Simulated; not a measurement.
# PbNiF6, PBE: a self-consistent calculation at fixed positions

Program: an electronic-structure code (development build), plane waves with its own PAW datasets. The cell is disordered. It was generated, and needn't be a real material.

## Input

Lengths are in Å, energies in eV and positions fractional. Keys for the starting density, mixing and convergence are left out.

```yaml
crystal:
  lattice:
    - [4.374331, -0.347965, 0.255576]
    - [0.475148, 5.791349, 0.600803]
    - [1.247421, 1.417407, 4.647828]
  atoms:
    - { symbol: Pb, position: [0.511643, 0.86308, 0.515091] }
    - { symbol: Ni, position: [0.732824, 0.47713, 0.199956] }
    - { symbol: F, position: [0.652179, 0.024735, 0.905754] }
    - { symbol: F, position: [0.159926, 0.535499, 0.427376] }
    - { symbol: F, position: [0.264326, 0.308939, 0.068532] }
    - { symbol: F, position: [0.728212, 0.401033, 0.737533] }
    - { symbol: F, position: [0.010206, 0.137056, 0.512258] }
    - { symbol: F, position: [0.308918, 0.229228, 0.704434] }
kpoints:
  mp_grid: { grid: [4, 4, 4], shift: [0.5, 0.0, 0.5] }
magnetization:
  spin_polarized: false
scf:
  occupations: { method: fermi_dirac, width: 0.057 }
  lower_state_search: "off"
hamiltonian:
  pseudopotentials: { kind: paw }
  xc: pbe
basis:
  ecutwfc: 420
```

## Result

- Free energy: -22581.6433 eV per cell, -2822.7054 eV per atom (its zero depends on the PAW datasets)
- Energy extrapolated to zero smearing: -22581.5468 eV per cell
- Valence electrons: 74
- k-points at the start of the run: 32
- Spin: not polarised

Electrons near each atom are the smooth valence density's integral over a sphere (radii in Å: Pb 1.40, Ni 1.38, F 0.96). The spheres may overlap, only waves up to 11 Å⁻¹ are summed, and the values aren't ionic charges.

| Atom | Electrons |
|---|---|
| Pb 1 | 11.64 |
| Ni 2 | 16.62 |
| F 3 | 6.54 |
| F 4 | 6.54 |
| F 5 | 6.48 |
| F 6 | 6.52 |
| F 7 | 6.52 |
| F 8 | 6.48 |

Long-wave Fourier components of the smooth valence density, as its integral over the cell times exp(-iG·r), in electrons:

| h k l | d, Å | Re | Im |
|---|---|---|---|
| 0 1 0 | 5.329 | -11.3 | -14.8 |
| 0 0 1 | 4.395 | -8.27 | -2.89 |
| 0 1 1 | 4.385 | -0.50 | 9.46 |
| 1 0 0 | 4.193 | -8.98 | 9.44 |
| 1 0 1 | 3.625 | 2.59 | 3.66 |
| 1 -1 0 | 3.498 | -1.72 | -1.31 |
| 1 1 1 | 3.397 | -9.04 | 4.25 |
| 1 1 0 | 3.124 | -9.50 | -13.3 |
| 0 1 -1 | 2.864 | -9.63 | -22.0 |
| 0 2 1 | 2.855 | 4.43 | -9.53 |
| 1 -1 -1 | 2.762 | 10.1 | -10.7 |
| 1 -1 1 | 2.712 | -2.11 | -10.9 |
| 0 2 0 | 2.665 | 13.1 | 8.21 |
| 1 0 -1 | 2.661 | -8.75 | 11.4 |

This state isn't known to be the ground state.
